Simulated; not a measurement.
# Er8Ni8, PBE: a self-consistent calculation at fixed positions

Program: an electronic-structure code (development build), plane waves with its own PAW datasets. The cell is disordered. It was generated, and needn't be a real material.

## Input

Lengths are in Å, energies in eV and positions fractional. Keys for the starting density, mixing and convergence are left out.

```yaml
crystal:
  lattice:
    - [8.367515, 0.49094, -0.803384]
    - [-1.318787, 3.171674, -5.925685]
    - [-0.177552, 6.860088, 0.389725]
  atoms:
    - { symbol: Er, position: [0.174194, 0.496546, 0.731235] }
    - { symbol: Er, position: [0.639542, 0.454735, 0.472594] }
    - { symbol: Er, position: [0.773455, 0.02927, 0.477891] }
    - { symbol: Er, position: [0.250395, 0.791786, 0.984142] }
    - { symbol: Er, position: [0.887553, 0.791415, 0.025736] }
    - { symbol: Er, position: [0.131097, 0.136615, 0.554609] }
    - { symbol: Er, position: [0.722503, 0.366742, 0.038979] }
    - { symbol: Er, position: [0.466543, 0.870791, 0.309313] }
    - { symbol: Ni, position: [0.881422, 0.643935, 0.661897] }
    - { symbol: Ni, position: [0.467756, 0.026267, 0.639661] }
    - { symbol: Ni, position: [0.723311, 0.119475, 0.822225] }
    - { symbol: Ni, position: [0.424454, 0.276707, 0.27779] }
    - { symbol: Ni, position: [0.459939, 0.192022, 0.889666] }
    - { symbol: Ni, position: [0.133464, 0.859979, 0.335303] }
    - { symbol: Ni, position: [0.450426, 0.536303, 0.907424] }
    - { symbol: Ni, position: [0.971867, 0.506381, 0.41635] }
kpoints:
  mp_grid: { grid: [2, 3, 3], shift: [0.0, 0.5, 0.0] }
magnetization:
  spin_polarized: false
scf:
  occupations: { method: fermi_dirac }
  lower_state_search: "off"
hamiltonian:
  pseudopotentials: { kind: paw }
  xc: pbe
basis:
  ecutwfc: 420
```

## Result

- Free energy: -143404.1240 eV per cell, -8962.7578 eV per atom (its zero depends on the PAW datasets)
- Energy extrapolated to zero smearing: -143401.8234 eV per cell
- Valence electrons: 320
- k-points at the start of the run: 10
- Spin: not polarised

Electrons near each atom are the smooth valence density's integral over a sphere (radii in Å: Er 1.40, Ni 1.38). The spheres may overlap, only waves up to 11 Å⁻¹ are summed, and the values aren't ionic charges.

| Atom | Electrons |
|---|---|
| Er 1 | 20.05 |
| Er 2 | 20.11 |
| Er 3 | 20.16 |
| Er 4 | 20.12 |
| Er 5 | 20.11 |
| Er 6 | 20.04 |
| Er 7 | 20.20 |
| Er 8 | 20.11 |
| Ni 9 | 17.55 |
| Ni 10 | 17.57 |
| Ni 11 | 17.57 |
| Ni 12 | 17.50 |
| Ni 13 | 17.58 |
| Ni 14 | 17.40 |
| Ni 15 | 17.52 |
| Ni 16 | 17.57 |

Long-wave Fourier components of the smooth valence density, as its integral over the cell times exp(-iG·r), in electrons:

| h k l | d, Å | Re | Im |
|---|---|---|---|
| 1 0 0 | 8.373 | -21.9 | 9.53 |
| 0 0 1 | 6.230 | -20.0 | 18.6 |
| 0 1 0 | 6.189 | 3.37 | -2.72 |
| 0 1 1 | 5.774 | 1.89 | 5.11 |
| 1 -1 0 | 5.240 | -35.8 | -53.5 |
| 1 0 1 | 5.168 | -27.4 | -0.30 |
| 1 0 -1 | 4.843 | -23.6 | -7.20 |
| 1 -1 -1 | 4.828 | 20.8 | -6.89 |
| 1 1 0 | 4.750 | 4.87 | 34.8 |
| 1 1 1 | 4.682 | 14.2 | 10.1 |
| 2 0 0 | 4.186 | 2.77 | 10.6 |
| 0 1 -1 | 3.682 | -30.3 | 23.4 |
| 2 -1 0 | 3.646 | 18.9 | 2.29 |
| 2 0 1 | 3.589 | -17.7 | 16.4 |

This state isn't known to be the ground state.
